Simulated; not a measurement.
# Te4Au2Cl2, a composed functional: a self-consistent calculation at fixed positions

Program: an electronic-structure code (development build), plane waves with its own PAW datasets. The cell is strained, with displaced atoms. It was generated, and needn't be a real material.

## Input

Lengths are in Å, energies in eV and positions fractional. Keys for the starting density, mixing and convergence are left out.

```yaml
crystal:
  lattice:
    - [4.000999, 0.006082, 0.039312]
    - [1.991522, -5.986202, 0.068734]
    - [-0.085791, 0.072565, -8.682905]
  atoms:
    - { symbol: Te, position: [0.559376, 0.79227, 0.90455] }
    - { symbol: Te, position: [0.387672, 0.202114, 0.427402] }
    - { symbol: Te, position: [0.417921, 0.219071, 0.075875] }
    - { symbol: Te, position: [0.610057, 0.776383, 0.5004] }
    - { symbol: Au, position: [0.072989, 0.869233, 0.75626] }
    - { symbol: Au, position: [0.841511, 0.225426, 0.236133] }
    - { symbol: Cl, position: [0.950628, 0.254431, 0.767792] }
    - { symbol: Cl, position: [0.182211, 0.683422, 0.249111] }
kpoints:
  mp_grid: { grid: [5, 3, 2], shift: [0.0, 0.0, 0.5] }
magnetization:
  spin_polarized: false
scf:
  occupations: { method: fermi_dirac, width: 0.0314 }
  lower_state_search: "off"
hamiltonian:
  pseudopotentials: { kind: paw }
  xc: { exchange: r2scan, correlation: pbe }
basis:
  ecutwfc: 500
```

## Result

- Free energy: -56465.6659 eV per cell, -7058.2082 eV per atom (its zero depends on the PAW datasets)
- Energy extrapolated to zero smearing: -56465.6642 eV per cell
- Valence electrons: 116
- k-points at the start of the run: 15
- Spin: not polarised

Electrons near each atom are the smooth valence density's integral over a sphere (radii in Å: Te 1.40, Au 1.40, Cl 1.28). The spheres may overlap, only waves up to 11 Å⁻¹ are summed, and the values aren't ionic charges.

| Atom | Electrons |
|---|---|
| Te 1 | 14.34 |
| Te 2 | 14.21 |
| Te 3 | 14.47 |
| Te 4 | 13.99 |
| Au 5 | 18.24 |
| Au 6 | 18.37 |
| Cl 7 | 6.32 |
| Cl 8 | 6.21 |

Long-wave Fourier components of the smooth valence density, as its integral over the cell times exp(-iG·r), in electrons:

| h k l | d, Å | Re | Im |
|---|---|---|---|
| 0 0 1 | 8.681 | 0.35 | -4.83 |
| 0 1 0 | 5.989 | 23.6 | -4.52 |
| 0 1 -1 | 4.968 | 34.4 | -13.5 |
| 0 1 1 | 4.892 | -34.2 | 5.28 |
| 0 0 2 | 4.340 | -8.93 | 10.4 |
| 1 0 0 | 3.798 | -10.7 | 1.08 |
| 1 1 0 | 3.791 | -1.63 | -3.40 |
| 0 1 -2 | 3.542 | 8.70 | 1.68 |
| 1 1 -1 | 3.505 | -1.78 | -0.99 |
| 1 0 -1 | 3.497 | -3.58 | -10.2 |
| 0 1 2 | 3.487 | -15.1 | 9.12 |
| 1 0 1 | 3.462 | 4.82 | 7.89 |
| 1 1 1 | 3.444 | 14.2 | 3.31 |
| 0 2 0 | 2.994 | -51.2 | 4.66 |

This state isn't known to be the ground state.
